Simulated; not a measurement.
# In2HgSe4, PBE: a self-consistent calculation at fixed positions

Program: an electronic-structure code (development build), plane waves with its own PAW datasets. The cell is a known structure type with other elements put in, at an estimated volume. It was generated, and needn't be a real material.

## Input

Lengths are in Å, energies in eV and positions fractional. Keys for the starting density, mixing and convergence are left out.

```yaml
crystal:
  lattice:
    - [0.0, 5.864004, 0.0]
    - [5.864004, 0.0, 0.0]
    - [2.932002, 2.932002, -5.863056]
  atoms:
    - { symbol: In, position: [0.75, 0.25, 0.5] }
    - { symbol: Hg, position: [0.0, 0.0, 0.0] }
    - { symbol: Se, position: [0.365, 0.405, 0.73] }
    - { symbol: Se, position: [0.595, 0.095, 0.27] }
    - { symbol: Se, position: [0.905, 0.865, 0.73] }
    - { symbol: Se, position: [0.135, 0.635, 0.27] }
    - { symbol: In, position: [0.5, 0.5, 0.0] }
kpoints:
  mp_grid: { grid: [4, 4, 3], shift: [0.0, 0.0, 0.5] }
magnetization:
  spin_polarized: false
scf:
  occupations: { method: fermi_dirac }
  lower_state_search: "off"
hamiltonian:
  pseudopotentials: { kind: paw }
  xc: pbe
basis:
  ecutwfc: 420
```

## Result

- Free energy: -46888.5793 eV per cell, -6698.3685 eV per atom (its zero depends on the PAW datasets)
- Energy extrapolated to zero smearing: -46888.5792 eV per cell
- Valence electrons: 110
- k-points at the start of the run: 26
- Spin: not polarised

Electrons near each atom are the smooth valence density's integral over a sphere (radii in Å: In 1.40, Hg 1.40, Se 1.40). The spheres may overlap, only waves up to 11 Å⁻¹ are summed, and the values aren't ionic charges.

| Atom | Electrons |
|---|---|
| In 1 | 11.52 |
| Hg 2 | 18.68 |
| Se 3 | 15.05 |
| Se 4 | 15.05 |
| Se 5 | 15.05 |
| Se 6 | 15.05 |
| In 7 | 11.51 |

Long-wave Fourier components of the smooth valence density, as its integral over the cell times exp(-iG·r), in electrons:

| h k l | d, Å | Re | Im |
|---|---|---|---|
| 0 0 1 | 5.863 | 10.2 | 0.00 |
| 0 1 0 | 5.245 | 6.38 | -5.20 |
| 0 1 1 | 5.245 | 6.38 | 5.20 |
| 1 0 0 | 5.245 | 6.38 | 5.20 |
| 1 0 1 | 5.245 | 6.38 | -5.20 |
| 1 1 1 | 4.146 | 14.5 | 0.00 |
| 1 -1 0 | 4.146 | 14.5 | 0.00 |
| 1 1 0 | 3.385 | 30.4 | 45.8 |
| 1 1 2 | 3.385 | 30.4 | -45.8 |
| 1 -1 1 | 3.385 | 30.4 | 45.8 |
| 1 -1 -1 | 3.385 | 30.4 | -45.8 |
| 0 1 2 | 3.252 | 5.30 | -11.1 |
| 0 1 -1 | 3.252 | 5.30 | 11.1 |
| 1 0 2 | 3.252 | 5.30 | 11.1 |

This state isn't known to be the ground state.
